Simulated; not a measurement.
# F6MoAgCs2, RPBE: a self-consistent calculation at fixed positions

Program: an electronic-structure code (development build), plane waves with its own PAW datasets. The cell is a known structure type with other elements put in, at an estimated volume. It was generated, and needn't be a real material.

## Input

Lengths are in Å, energies in eV and positions fractional. Keys for the starting density, mixing and convergence are left out.

```yaml
crystal:
  lattice:
    - [0.0, 4.47953707, 4.47953707]
    - [4.47953707, 0.0, 4.47953707]
    - [4.47953707, 4.47953707, 0.0]
  atoms:
    - { symbol: F, position: [0.77, 0.23, 0.23] }
    - { symbol: F, position: [0.23, 0.77, 0.23] }
    - { symbol: F, position: [0.23, 0.77, 0.77] }
    - { symbol: F, position: [0.77, 0.23, 0.77] }
    - { symbol: F, position: [0.23, 0.23, 0.77] }
    - { symbol: F, position: [0.77, 0.77, 0.23] }
    - { symbol: Mo, position: [0.5, 0.5, 0.5] }
    - { symbol: Ag, position: [0.0, 0.0, 0.0] }
    - { symbol: Cs, position: [0.25, 0.25, 0.25] }
    - { symbol: Cs, position: [0.75, 0.75, 0.75] }
kpoints:
  mp_grid: { grid: [4, 4, 4], shift: [0.0, 0.0, 0.0] }
magnetization:
  spin_polarized: false
scf:
  occupations: { method: gaussian, width: 0.0699 }
  lower_state_search: "off"
hamiltonian:
  pseudopotentials: { kind: paw }
  xc: rpbe
basis:
  ecutwfc: 420
```

## Result

- Free energy: -28783.8496 eV per cell, -2878.3850 eV per atom (its zero depends on the PAW datasets)
- Energy extrapolated to zero smearing: -28783.7905 eV per cell
- Valence electrons: 93
- k-points at the start of the run: 8
- Spin: not polarised

Electrons near each atom are the smooth valence density's integral over a sphere (radii in Å: F 0.96, Mo 1.40, Ag 1.40, Cs 1.40). The spheres may overlap, only waves up to 11 Å⁻¹ are summed, and the values aren't ionic charges.

| Atom | Electrons |
|---|---|
| F 1 | 6.69 |
| F 2 | 6.69 |
| F 3 | 6.69 |
| F 4 | 6.69 |
| F 5 | 6.69 |
| F 6 | 6.69 |
| Mo 7 | 11.98 |
| Ag 8 | 18.49 |
| Cs 9 | 6.73 |
| Cs 10 | 6.73 |

Long-wave Fourier components of the smooth valence density, as its integral over the cell times exp(-iG·r), in electrons:

| h k l | d, Å | Re | Im |
|---|---|---|---|
| 0 0 1 | 5.173 | 10.2 | 0.00 |
| 0 1 0 | 5.173 | 10.2 | 0.00 |
| 1 0 0 | 5.173 | 10.2 | 0.00 |
| 1 1 1 | 5.173 | 10.2 | 0.00 |
| 0 1 1 | 4.479 | 28.2 | 0.00 |
| 1 0 1 | 4.479 | 28.2 | 0.00 |
| 1 1 0 | 4.479 | 28.2 | 0.00 |
| 1 2 1 | 3.167 | 17.2 | 0.00 |
| 2 1 1 | 3.167 | 17.2 | 0.00 |
| 0 1 -1 | 3.167 | 17.2 | 0.00 |
| 1 0 -1 | 3.167 | 17.2 | 0.00 |
| 1 1 2 | 3.167 | 17.2 | 0.00 |
| 1 -1 0 | 3.167 | 17.2 | 0.00 |
| 0 1 2 | 2.701 | 3.58 | 0.00 |

This state isn't known to be the ground state.
